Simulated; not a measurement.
# O4MoAg, PBE: a self-consistent calculation at fixed positions

Program: an electronic-structure code (development build), plane waves with its own PAW datasets. The system is an isolated atom, molecule or cluster in a periodic box.

## Input

Lengths are in Å, energies in eV and positions fractional. Keys for the starting density, mixing and convergence are left out.

```yaml
crystal:
  lattice:
    - [16.502394, 0.0, 0.0]
    - [0.0, 14.227218, 0.0]
    - [0.0, 0.0, 13.817724]
  atoms:
    - { symbol: O, position: [0.483385985, 0.521652159, 0.417432588] }
    - { symbol: Mo, position: [0.570267174, 0.487789353, 0.49708253] }
    - { symbol: O, position: [0.650476882, 0.456907054, 0.419849007] }
    - { symbol: O, position: [0.599331893, 0.594582128, 0.552863015] }
    - { symbol: O, position: [0.553898931, 0.405417872, 0.582567412] }
    - { symbol: Ag, position: [0.349523118, 0.45108391, 0.448225354] }
kpoints:
  mp_grid: { grid: [1, 1, 1], shift: [0.0, 0.0, 0.0] }
magnetization:
  spin_polarized: false
scf:
  occupations: { method: methfessel_paxton, width: 0.041 }
  lower_state_search: "off"
hamiltonian:
  pseudopotentials: { kind: paw }
  xc: pbe
basis:
  ecutwfc: 420
```

## Result

- Free energy: -14810.1084 eV per cell, -2468.3514 eV per atom (its zero depends on the PAW datasets)
- Energy extrapolated to zero smearing: -14810.1042 eV per cell
- Valence electrons: 57
- k-points at the start of the run: 1
- Spin: not polarised

Electrons near each atom are the smooth valence density's integral over a sphere (radii in Å: O 0.95, Mo 1.40, Ag 1.40). The spheres may overlap, only waves up to 11 Å⁻¹ are summed, and the values aren't ionic charges.

| Atom | Electrons |
|---|---|
| O 1 | 5.54 |
| Mo 2 | 14.53 |
| O 3 | 5.60 |
| O 4 | 5.57 |
| O 5 | 5.72 |
| Ag 6 | 17.66 |

Long-wave Fourier components of the smooth valence density, as its integral over the cell times exp(-iG·r), in electrons:

| h k l | d, Å | Re | Im |
|---|---|---|---|
| 1 0 0 | 16.502 | -43.2 | 0.91 |
| 0 1 0 | 14.227 | -52.5 | -7.27 |
| 0 0 1 | 13.818 | -52.1 | -7.01 |
| 1 1 0 | 10.775 | 36.4 | 4.28 |
| 1 -1 0 | 10.775 | 43.2 | -4.97 |
| 1 0 1 | 10.594 | 34.8 | 3.24 |
| 1 0 -1 | 10.594 | 44.1 | -4.42 |
| 0 1 1 | 9.912 | 46.5 | 13.8 |
| 0 1 -1 | 9.912 | 49.5 | -0.87 |
| 1 1 1 | 8.497 | -28.6 | -7.66 |
| 1 1 -1 | 8.497 | -37.4 | -0.27 |
| 1 -1 1 | 8.497 | -36.0 | -0.68 |
| 1 -1 -1 | 8.497 | -43.3 | 9.08 |
| 2 0 0 | 8.251 | 12.9 | -6.61 |

This state isn't known to be the ground state.
